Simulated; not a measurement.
# Mn2Cl4, PBE +U: a self-consistent calculation at fixed positions

Program: an electronic-structure code (development build), plane waves with its own PAW datasets. The cell is a known structure type with other elements put in, at an estimated volume. It was generated, and needn't be a real material.

## Input

Lengths are in Å, energies in eV and positions fractional. Keys for the starting density, mixing and convergence are left out.

```yaml
crystal:
  lattice:
    - [6.04624126, 0.0, 0.0]
    - [0.0, 6.04624126, 0.0]
    - [0.0, 0.0, 3.97450683]
  atoms:
    - { symbol: Mn, position: [0.0, 0.0, 0.0], spin: 5.0 }
    - { symbol: Mn, position: [0.5, 0.5, 0.5], spin: 5.0 }
    - { symbol: Cl, position: [0.304, 0.304, 0.0] }
    - { symbol: Cl, position: [0.696, 0.696, 0.0] }
    - { symbol: Cl, position: [0.804, 0.196, 0.5] }
    - { symbol: Cl, position: [0.196, 0.804, 0.5] }
kpoints:
  mp_grid: { grid: [3, 3, 5], shift: [0.5, 0.5, 0.0] }
magnetization:
  spin_polarized: true
scf:
  occupations: { method: fermi_dirac, width: 0.0415 }
  lower_state_search: full
hamiltonian:
  pseudopotentials: { kind: paw }
  xc: pbe
  hubbard:
    projectors: all-electron-ortho-atomic
    sites: [{ species: Mn, l: d, u_eff: 1.63 }]
basis:
  ecutwfc: 420
```

## Result

- Free energy: -12121.4210 eV per cell, -2020.2368 eV per atom (its zero depends on the PAW datasets)
- Energy extrapolated to zero smearing: -12121.4210 eV per cell
- Valence electrons: 58
- k-points at the start of the run: 23 (the crystal's symmetry wasn't imposed)
- Spin: collinear
- Total spin moment of the cell: about 0.0 μB

Electrons near each atom are the smooth valence density's integral over a sphere (radii in Å: Mn 1.40, Cl 1.28). The spheres may overlap, only waves up to 11 Å⁻¹ are summed, and the values aren't ionic charges. The spin moments are the program's own, from other spheres that don't overlap.

| Atom | Electrons | Spin moment, μB |
|---|---|---|
| Mn 1 | 13.71 | -4.47 |
| Mn 2 | 13.71 | 4.47 |
| Cl 3 | 6.23 | 0.02 |
| Cl 4 | 6.23 | 0.02 |
| Cl 5 | 6.23 | -0.02 |
| Cl 6 | 6.23 | -0.02 |

Long-wave Fourier components of the smooth valence density, as its integral over the cell times exp(-iG·r), in electrons:

| h k l | d, Å | Re | Im |
|---|---|---|---|
| 1 1 0 | 4.275 | 26.1 | 0.00 |
| 1 -1 0 | 4.275 | 26.1 | 0.00 |
| 0 1 1 | 3.321 | 16.3 | 0.00 |
| 0 1 -1 | 3.321 | 16.3 | 0.00 |
| 1 0 1 | 3.321 | 16.3 | 0.00 |
| 1 0 -1 | 3.321 | 16.3 | 0.00 |
| 0 2 0 | 3.023 | 9.67 | 0.00 |
| 2 0 0 | 3.023 | 9.67 | 0.00 |
| 1 1 1 | 2.911 | -12.0 | 0.00 |
| 1 1 -1 | 2.911 | -12.0 | 0.00 |
| 1 -1 1 | 2.911 | 12.0 | 0.00 |
| 1 -1 -1 | 2.911 | 12.0 | 0.00 |
| 1 2 0 | 2.704 | 7.08 | 0.00 |
| 1 -2 0 | 2.704 | -7.08 | 0.00 |

This state isn't known to be the ground state.
